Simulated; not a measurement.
# Pb2S2, a composed functional: a self-consistent calculation at fixed positions

Program: an electronic-structure code (development build), plane waves with its own PAW datasets. The cell is a known structure type with other elements put in, then strained and with its atoms displaced. It was generated, and needn't be a real material.

## Input

Lengths are in Å, energies in eV and positions fractional. Keys for the starting density, mixing and convergence are left out.

```yaml
crystal:
  lattice:
    - [4.257683, 0.013966, -0.013726]
    - [-2.116747, 3.691744, 4.0e-05]
    - [-0.022277, -0.012787, 7.017217]
  atoms:
    - { symbol: Pb, position: [0.696798, 0.346974, 0.992651] }
    - { symbol: Pb, position: [0.374052, 0.669882, 0.493307] }
    - { symbol: S, position: [0.675526, 0.360692, 0.376571] }
    - { symbol: S, position: [0.307883, 0.687698, 0.884319] }
kpoints:
  mp_grid: { grid: [5, 5, 3], shift: [0.5, 0.5, 0.5] }
magnetization:
  spin_polarized: false
scf:
  occupations: { method: fermi_dirac, width: 0.0775 }
  lower_state_search: "off"
hamiltonian:
  pseudopotentials: { kind: paw }
  xc: { exchange: { rpbe: 0.63, pbe: 0.37 }, correlation: lda }
basis:
  ecutwfc: 420
```

## Result

- Free energy: -25867.8137 eV per cell, -6466.9534 eV per atom (its zero depends on the PAW datasets)
- Energy extrapolated to zero smearing: -25867.8136 eV per cell
- Valence electrons: 40
- k-points at the start of the run: 38
- Spin: not polarised

Electrons near each atom are the smooth valence density's integral over a sphere (radii in Å: Pb 1.40, S 1.32). The spheres may overlap, only waves up to 11 Å⁻¹ are summed, and the values aren't ionic charges.

| Atom | Electrons |
|---|---|
| Pb 1 | 12.16 |
| Pb 2 | 12.12 |
| S 3 | 5.54 |
| S 4 | 5.54 |

Long-wave Fourier components of the smooth valence density, as its integral over the cell times exp(-iG·r), in electrons:

| h k l | d, Å | Re | Im |
|---|---|---|---|
| 0 0 1 | 7.017 | 0.19 | -0.13 |
| 1 0 0 | 3.700 | -12.3 | 1.89 |
| 0 1 0 | 3.699 | -13.2 | 1.10 |
| 1 -1 0 | 3.680 | -11.9 | 0.42 |
| 0 0 2 | 3.509 | 17.7 | 8.34 |
| 1 0 -1 | 3.283 | -0.15 | 8.95 |
| 0 1 -1 | 3.277 | 2.81 | -10.5 |
| 0 1 1 | 3.267 | -3.22 | -9.39 |
| 1 -1 -1 | 3.264 | -0.38 | -9.95 |
| 1 0 1 | 3.263 | 6.48 | 9.66 |
| 1 -1 1 | 3.254 | -6.00 | -11.5 |
| 1 0 -2 | 2.555 | -6.49 | 3.32 |
| 0 1 -2 | 2.550 | -6.44 | 3.06 |
| 1 -1 -2 | 2.544 | -6.05 | 3.59 |

This state isn't known to be the ground state.
